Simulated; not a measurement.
# FeO3CH3, a composed functional: a self-consistent calculation at fixed positions

Program: an electronic-structure code (development build), plane waves with its own PAW datasets. The system is an isolated atom, molecule or cluster in a periodic box.

## Input

Lengths are in Å, energies in eV and positions fractional. Keys for the starting density, mixing and convergence are left out.

```yaml
crystal:
  lattice:
    - [12.022166, 0.0, 0.0]
    - [0.0, 12.022166, 0.0]
    - [0.0, 0.0, 12.022166]
  atoms:
    - { symbol: Fe, position: [0.5, 0.5, 0.5] }
    - { symbol: O, position: [0.59028597, 0.59028597, 0.59028597] }
    - { symbol: O, position: [0.59028597, 0.40971403, 0.40971403] }
    - { symbol: O, position: [0.40971403, 0.59028597, 0.40971403] }
    - { symbol: C, position: [0.409735765, 0.409735765, 0.590264235] }
    - { symbol: H, position: [0.42740228, 0.42740228, 0.677419762] }
    - { symbol: H, position: [0.322580238, 0.42740228, 0.57259772] }
    - { symbol: H, position: [0.42740228, 0.322580238, 0.57259772] }
kpoints:
  mp_grid: { grid: [1, 1, 1], shift: [0.0, 0.0, 0.0] }
magnetization:
  spin_polarized: false
scf:
  occupations: { method: gaussian, width: 0.0211 }
  lower_state_search: "off"
hamiltonian:
  pseudopotentials: { kind: paw }
  xc: { exchange: { pbe: 0.72, rpbe: 0.28 }, correlation: pbe }
total_charge: 1
basis:
  ecutwfc: 420
```

## Result

- Free energy: -6467.4814 eV per cell, -808.4352 eV per atom (its zero depends on the PAW datasets)
- Energy extrapolated to zero smearing: -6467.4814 eV per cell
- Valence electrons: 40
- k-points at the start of the run: 1
- Spin: not polarised

Electrons near each atom are the smooth valence density's integral over a sphere (radii in Å: Fe 1.40, O 0.95, C 1.06, H 0.66). The spheres may overlap, only waves up to 11 Å⁻¹ are summed, and the values aren't ionic charges.

| Atom | Electrons |
|---|---|
| Fe 1 | 16.14 |
| O 2 | 5.19 |
| O 3 | 5.19 |
| O 4 | 5.19 |
| C 5 | 4.40 |
| H 6 | 0.84 |
| H 7 | 0.84 |
| H 8 | 0.84 |

Long-wave Fourier components of the smooth valence density, as its integral over the cell times exp(-iG·r), in electrons:

| h k l | d, Å | Re | Im |
|---|---|---|---|
| 0 0 1 | 12.022 | -35.1 | 0.45 |
| 0 1 0 | 12.022 | -35.1 | -0.45 |
| 1 0 0 | 12.022 | -35.1 | -0.45 |
| 0 1 1 | 8.501 | 31.2 | 0.00 |
| 0 1 -1 | 8.501 | 30.7 | 0.54 |
| 1 0 1 | 8.501 | 31.2 | 0.00 |
| 1 0 -1 | 8.501 | 30.7 | 0.54 |
| 1 1 0 | 8.501 | 30.7 | 0.54 |
| 1 -1 0 | 8.501 | 31.2 | 0.00 |
| 1 1 1 | 6.941 | -27.7 | -3.68 |
| 1 1 -1 | 6.941 | -27.1 | 3.18 |
| 1 -1 1 | 6.941 | -27.7 | 3.68 |
| 1 -1 -1 | 6.941 | -27.7 | -3.68 |
| 0 0 2 | 6.011 | 23.1 | -0.16 |

This state isn't known to be the ground state.
